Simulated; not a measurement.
# Rh3Th, r2SCAN: a self-consistent calculation at fixed positions

Program: an electronic-structure code (development build), plane waves with its own PAW datasets. The cell is a known structure type with other elements put in, at an estimated volume. It was generated, and needn't be a real material.

## Input

Lengths are in Å, energies in eV and positions fractional. Keys for the starting density, mixing and convergence are left out.

```yaml
crystal:
  lattice:
    - [4.168848, 0.0, 0.0]
    - [0.0, 4.168848, 0.0]
    - [0.0, 0.0, 4.168848]
  atoms:
    - { symbol: Rh, position: [0.0, 0.5, 0.5] }
    - { symbol: Rh, position: [0.5, 0.0, 0.5] }
    - { symbol: Rh, position: [0.5, 0.5, 0.0] }
    - { symbol: Th, position: [0.0, 0.0, 0.0] }
kpoints:
  mp_grid: { grid: [4, 4, 4], shift: [0.5, 0.5, 0.5] }
magnetization:
  spin_polarized: false
scf:
  occupations: { method: fermi_dirac, width: 0.0164 }
  lower_state_search: "off"
hamiltonian:
  pseudopotentials: { kind: paw }
  xc: r2scan
basis:
  ecutwfc: 500
```

## Result

- Free energy: -32492.9758 eV per cell, -8123.2440 eV per atom (its zero depends on the PAW datasets)
- Energy extrapolated to zero smearing: -32492.9647 eV per cell
- Valence electrons: 63
- k-points at the start of the run: 4
- Spin: not polarised

Electrons near each atom are the smooth valence density's integral over a sphere (radii in Å: Rh 1.40, Th 1.40). The spheres may overlap, only waves up to 11 Å⁻¹ are summed, and the values aren't ionic charges.

| Atom | Electrons |
|---|---|
| Rh 1 | 16.27 |
| Rh 2 | 16.27 |
| Rh 3 | 16.27 |
| Th 4 | 8.74 |

Long-wave Fourier components of the smooth valence density, as its integral over the cell times exp(-iG·r), in electrons:

| h k l | d, Å | Re | Im |
|---|---|---|---|
| 0 0 1 | 4.169 | -6.83 | 0.00 |
| 0 1 0 | 4.169 | -6.83 | 0.00 |
| 1 0 0 | 4.169 | -6.83 | 0.00 |
| 0 1 1 | 2.948 | -6.88 | 0.00 |
| 0 1 -1 | 2.948 | -6.88 | 0.00 |
| 1 0 1 | 2.948 | -6.88 | 0.00 |
| 1 0 -1 | 2.948 | -6.88 | 0.00 |
| 1 1 0 | 2.948 | -6.88 | 0.00 |
| 1 -1 0 | 2.948 | -6.88 | 0.00 |
| 1 1 1 | 2.407 | 27.9 | 0.00 |
| 1 1 -1 | 2.407 | 27.9 | 0.00 |
| 1 -1 1 | 2.407 | 27.9 | 0.00 |
| 1 -1 -1 | 2.407 | 27.9 | 0.00 |
| 0 0 2 | 2.084 | 22.5 | 0.00 |

This state isn't known to be the ground state.
